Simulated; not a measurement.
# Mo2CdSe2O6, a composed functional: a self-consistent calculation at fixed positions

Program: an electronic-structure code (development build), plane waves with its own PAW datasets. The cell is a known structure type with other elements put in, at an estimated volume. It was generated, and needn't be a real material.

## Input

Lengths are in Å, energies in eV and positions fractional. Keys for the starting density, mixing and convergence are left out.

```yaml
crystal:
  lattice:
    - [5.17258959, 0.0, 0.0]
    - [-2.5862948, 4.47959834, 0.0]
    - [-2.5862948, 1.49319912, 6.15662801]
  atoms:
    - { symbol: Mo, position: [0.80169, 0.19831, 0.40497] }
    - { symbol: Mo, position: [0.19831, 0.80169, 0.59503] }
    - { symbol: Cd, position: [0.0, 0.0, 0.0] }
    - { symbol: Se, position: [0.63057, 0.36943, 0.89161] }
    - { symbol: Se, position: [0.36943, 0.63057, 0.10839] }
    - { symbol: O, position: [0.74897, 0.25103, 0.78901] }
    - { symbol: O, position: [0.74897, 0.70893, 0.78901] }
    - { symbol: O, position: [0.29107, 0.25103, 0.78901] }
    - { symbol: O, position: [0.25103, 0.74897, 0.21099] }
    - { symbol: O, position: [0.70893, 0.74897, 0.21099] }
    - { symbol: O, position: [0.25103, 0.29107, 0.21099] }
kpoints:
  mp_grid: { grid: [4, 4, 3], shift: [0.0, 0.0, 0.0] }
magnetization:
  spin_polarized: false
scf:
  occupations: { method: fermi_dirac }
  lower_state_search: "off"
hamiltonian:
  pseudopotentials: { kind: paw }
  xc: { exchange: r2scan, correlation: pbesol }
basis:
  ecutwfc: 500
```

## Result

- Free energy: -32590.9789 eV per cell, -2962.8163 eV per atom (its zero depends on the PAW datasets)
- Energy extrapolated to zero smearing: -32590.8615 eV per cell
- Valence electrons: 116
- k-points at the start of the run: 17
- Spin: not polarised

Electrons near each atom are the smooth valence density's integral over a sphere (radii in Å: Mo 1.40, Cd 1.40, Se 1.40, O 0.95). The spheres may overlap, only waves up to 11 Å⁻¹ are summed, and the values aren't ionic charges.

| Atom | Electrons |
|---|---|
| Mo 1 | 12.10 |
| Mo 2 | 12.10 |
| Cd 3 | 19.44 |
| Se 4 | 19.61 |
| Se 5 | 19.61 |
| O 6 | 6.14 |
| O 7 | 6.14 |
| O 8 | 6.14 |
| O 9 | 6.14 |
| O 10 | 6.14 |
| O 11 | 6.14 |

Long-wave Fourier components of the smooth valence density, as its integral over the cell times exp(-iG·r), in electrons:

| h k l | d, Å | Re | Im |
|---|---|---|---|
| 0 0 1 | 6.157 | 28.3 | 0.00 |
| 0 1 0 | 4.353 | 2.59 | 0.00 |
| 1 0 0 | 4.353 | 2.59 | 0.00 |
| 1 -1 -1 | 4.353 | 2.56 | 0.00 |
| 0 1 1 | 4.030 | 8.02 | 0.00 |
| 1 0 -1 | 4.030 | 8.02 | 0.00 |
| 1 -1 0 | 4.030 | 8.01 | 0.00 |
| 0 1 -1 | 3.215 | -13.4 | 0.00 |
| 1 0 1 | 3.215 | -13.4 | 0.00 |
| 1 -1 -2 | 3.215 | -13.4 | 0.00 |
| 0 0 2 | 3.078 | 0.49 | 0.00 |
| 0 1 2 | 2.850 | 45.6 | 0.00 |
| 1 0 -2 | 2.850 | 45.6 | 0.00 |
| 1 -1 1 | 2.850 | 45.6 | 0.00 |

This state isn't known to be the ground state.
